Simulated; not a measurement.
# O6Pb2TeMgN, r2SCAN with spin-orbit coupling: a self-consistent calculation at fixed positions

Program: an electronic-structure code (development build), plane waves with its own PAW datasets. The cell is a crystal's, with a point defect. It was generated, and needn't be a real material.

## Input

Lengths are in Å, energies in eV and positions fractional. Keys for the starting density, mixing and convergence are left out.

```yaml
crystal:
  lattice:
    - [0.031694, 4.083287, 4.06566]
    - [4.198925, -0.011184, 4.108538]
    - [4.185824, 4.113064, 0.001917]
  atoms:
    - { symbol: O, position: [0.75771, 0.270463, 0.245921] }
    - { symbol: O, position: [0.258282, 0.730712, 0.273227] }
    - { symbol: O, position: [0.261152, 0.726879, 0.7369] }
    - { symbol: O, position: [0.738613, 0.256424, 0.741265] }
    - { symbol: O, position: [0.251154, 0.264463, 0.745968] }
    - { symbol: O, position: [0.748055, 0.7351, 0.254783] }
    - { symbol: Pb, position: [0.254441, 0.268756, 0.241433] }
    - { symbol: Pb, position: [0.739858, 0.756827, 0.745129] }
    - { symbol: Te, position: [0.513266, 0.493868, 0.50108] }
    - { symbol: Mg, position: [0.984481, 0.998639, 0.998207] }
    - { symbol: "N", position: [0.098171, 0.561525, 0.434086] }
kpoints:
  mp_grid: { grid: [4, 4, 4], shift: [0.5, 0.5, 0.0] }
magnetization:
  noncollinear: true
  spin_orbit: true
scf:
  occupations: { method: cold, width: 0.0382 }
hamiltonian:
  pseudopotentials: { kind: paw_fr }
  xc: r2scan
basis:
  ecutwfc: 500
```

## Result

- Free energy: -36473.3848 eV per cell, -3315.7623 eV per atom (its zero depends on the PAW datasets)
- Energy extrapolated to zero smearing: -36473.3847 eV per cell
- Valence electrons: 95
- k-points at the start of the run: 32
- Spin: spinor wavefunctions, with every site's spin moment under 0.01 μB

Electrons near each atom are the smooth valence density's integral over a sphere (radii in Å: O 0.95, Pb 1.40, Te 1.40, Mg 1.40, N 1.02). The spheres may overlap, only waves up to 11 Å⁻¹ are summed, and the values aren't ionic charges.

| Atom | Electrons |
|---|---|
| O 1 | 5.68 |
| O 2 | 6.00 |
| O 3 | 5.70 |
| O 4 | 5.76 |
| O 5 | 5.67 |
| O 6 | 5.73 |
| Pb 7 | 11.97 |
| Pb 8 | 11.89 |
| Te 9 | 15.03 |
| Mg 10 | 9.24 |
| N 11 | 5.32 |

Long-wave Fourier components of the smooth valence density, as its integral over the cell times exp(-iG·r), in electrons:

| h k l | d, Å | Re | Im |
|---|---|---|---|
| 0 1 0 | 4.785 | -11.9 | 1.03 |
| 1 1 1 | 4.767 | -2.36 | -0.54 |
| 0 0 1 | 4.765 | -9.15 | -1.34 |
| 1 0 0 | 4.719 | -2.32 | -0.43 |
| 0 1 1 | 4.176 | 14.5 | 0.63 |
| 1 0 1 | 4.104 | 6.72 | -0.21 |
| 1 1 0 | 4.086 | 7.99 | 4.73 |
| 1 2 1 | 2.937 | 19.8 | 2.25 |
| 1 1 2 | 2.934 | 18.6 | 1.09 |
| 1 -1 0 | 2.920 | 18.4 | 2.51 |
| 0 1 -1 | 2.910 | 24.0 | -4.81 |
| 1 0 -1 | 2.905 | 19.5 | 3.73 |
| 2 1 1 | 2.881 | 22.4 | -3.26 |
| 1 2 2 | 2.518 | 0.58 | 0.06 |

A later search on this cell and these settings reached a state 19 meV per atom lower, so the state above isn't the ground state.
